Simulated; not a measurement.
# P2O4, r2SCAN: a self-consistent calculation at fixed positions

Program: an electronic-structure code (development build), plane waves with its own PAW datasets. The cell is a known structure type with other elements put in, at an estimated volume. It was generated, and needn't be a real material.

## Input

Lengths are in Å, energies in eV and positions fractional. Keys for the starting density, mixing and convergence are left out.

```yaml
crystal:
  lattice:
    - [4.660798, 0.0, 0.0]
    - [0.0, 4.660798, 0.0]
    - [0.0, 0.0, 3.213063]
  atoms:
    - { symbol: P, position: [0.0, 0.0, 0.0] }
    - { symbol: P, position: [0.5, 0.5, 0.5] }
    - { symbol: O, position: [0.31, 0.31, 0.0] }
    - { symbol: O, position: [0.19, 0.81, 0.5] }
    - { symbol: O, position: [0.69, 0.69, 0.0] }
    - { symbol: O, position: [0.81, 0.19, 0.5] }
kpoints:
  mp_grid: { grid: [4, 4, 6], shift: [0.5, 0.5, 0.0] }
magnetization:
  spin_polarized: false
scf:
  occupations: { method: fermi_dirac, width: 0.0231 }
  lower_state_search: "off"
hamiltonian:
  pseudopotentials: { kind: paw }
  xc: r2scan
basis:
  ecutwfc: 500
```

## Result

- Free energy: -3786.1425 eV per cell, -631.0237 eV per atom (its zero depends on the PAW datasets)
- Energy extrapolated to zero smearing: -3786.1391 eV per cell
- Valence electrons: 34
- k-points at the start of the run: 12
- Spin: not polarised

Electrons near each atom are the smooth valence density's integral over a sphere (radii in Å: P 1.39, O 0.95). The spheres may overlap, only waves up to 11 Å⁻¹ are summed, and the values aren't ionic charges.

| Atom | Electrons |
|---|---|
| P 1 | 4.53 |
| P 2 | 4.53 |
| O 3 | 5.58 |
| O 4 | 5.58 |
| O 5 | 5.58 |
| O 6 | 5.58 |

Long-wave Fourier components of the smooth valence density, as its integral over the cell times exp(-iG·r), in electrons:

| h k l | d, Å | Re | Im |
|---|---|---|---|
| 1 1 0 | 3.296 | 5.94 | 0.00 |
| 1 -1 0 | 3.296 | 5.94 | 0.00 |
| 0 1 1 | 2.645 | -3.82 | 0.00 |
| 0 1 -1 | 2.645 | -3.82 | 0.00 |
| 1 0 1 | 2.645 | -3.82 | 0.00 |
| 1 0 -1 | 2.645 | -3.82 | 0.00 |
| 0 2 0 | 2.330 | -8.89 | 0.00 |
| 2 0 0 | 2.330 | -8.89 | 0.00 |
| 1 1 1 | 2.301 | -12.3 | 0.00 |
| 1 1 -1 | 2.301 | -12.3 | 0.00 |
| 1 -1 1 | 2.301 | 12.3 | 0.00 |
| 1 -1 -1 | 2.301 | 12.3 | 0.00 |
| 1 2 0 | 2.084 | 8.02 | 0.00 |
| 1 -2 0 | 2.084 | -8.02 | 0.00 |

This state isn't known to be the ground state.
